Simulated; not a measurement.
# Al3Y3Ge2Ni, r2SCAN +U: a self-consistent calculation at fixed positions

Program: an electronic-structure code (development build), plane waves with its own PAW datasets. The cell is a slab in vacuum. It was generated, and needn't be a real material.

## Input

Lengths are in Å, energies in eV and positions fractional. Keys for the starting density, mixing and convergence are left out.

```yaml
crystal:
  lattice:
    - [6.801433, 0.0, 0.0]
    - [0.083775, 4.276691, 0.0]
    - [0.0, 0.0, 22.36715167]
  atoms:
    - { symbol: Al, position: [0.777884, 0.497091, 0.3815605] }
    - { symbol: Al, position: [0.199691, 0.475973, 0.61997843] }
    - { symbol: Al, position: [0.99638, 0.482606, 0.44883108] }
    - { symbol: "Y", position: [0.399118, 0.995262, 0.38002157] }
    - { symbol: "Y", position: [0.57805, 0.992384, 0.50632473] }
    - { symbol: "Y", position: [0.983419, 0.993027, 0.56015625] }
    - { symbol: Ge, position: [0.635793, 0.508113, 0.5882333] }
    - { symbol: Ge, position: [0.328853, 0.503463, 0.48445423] }
    - { symbol: Ni, position: [0.996365, 0.99087, 0.38093198] }
kpoints:
  mp_grid: { grid: [3, 4, 1], shift: [0.0, 0.0, 0.0] }
magnetization:
  spin_polarized: false
scf:
  occupations: { method: fermi_dirac, width: 0.0722 }
  lower_state_search: "off"
hamiltonian:
  pseudopotentials: { kind: paw }
  xc: r2scan
  hubbard:
    projectors: all-electron-ortho-atomic
    sites: [{ species: Ni, l: d, u: 2.78, j: 0.9 }]
efield:
  axis: 3
  dipole_correction: true
  amplitude: 0.131
basis:
  ecutwfc: 500
```

## Result

- Free energy: -27646.2301 eV per cell, -3071.8033 eV per atom (its zero depends on the PAW datasets)
- Energy extrapolated to zero smearing: -27646.1839 eV per cell
- Valence electrons: 88
- k-points at the start of the run: 7
- Spin: not polarised

Electrons near each atom are the smooth valence density's integral over a sphere (radii in Å: Al 1.40, Y 1.40, Ge 1.40, Ni 1.38). The spheres may overlap, only waves up to 11 Å⁻¹ are summed, and the values aren't ionic charges.

| Atom | Electrons |
|---|---|
| Al 1 | 2.13 |
| Al 2 | 1.74 |
| Al 3 | 2.30 |
| Y 4 | 8.76 |
| Y 5 | 9.01 |
| Y 6 | 8.84 |
| Ge 7 | 12.77 |
| Ge 8 | 13.08 |
| Ni 9 | 17.45 |

Eigenvalues of the Hubbard occupation matrices (for one spin):

- Ni 9 3d: 0.88 0.89 0.91 0.92 0.92

Long-wave Fourier components of the smooth valence density, as its integral over the cell times exp(-iG·r), in electrons:

| h k l | d, Å | Re | Im |
|---|---|---|---|
| 0 0 1 | 22.367 | -74.5 | -10.1 |
| 0 0 2 | 11.184 | 41.6 | 12.1 |
| 0 0 3 | 7.456 | -6.48 | -3.77 |
| 1 0 0 | 6.800 | -0.62 | -1.09 |
| 1 0 1 | 6.506 | -4.22 | -6.77 |
| 1 0 -1 | 6.506 | 10.1 | 9.39 |
| 1 0 2 | 5.810 | 3.83 | 9.49 |
| 1 0 -2 | 5.810 | -20.9 | -13.9 |
| 0 0 4 | 5.592 | -15.0 | -9.47 |
| 1 0 3 | 5.024 | -0.06 | -4.54 |
| 1 0 -3 | 5.024 | 28.3 | 13.0 |
| 0 0 5 | 4.473 | 17.3 | 19.0 |
| 1 0 4 | 4.319 | -4.15 | -6.77 |
| 1 0 -4 | 4.319 | -28.7 | -7.70 |

This state isn't known to be the ground state.
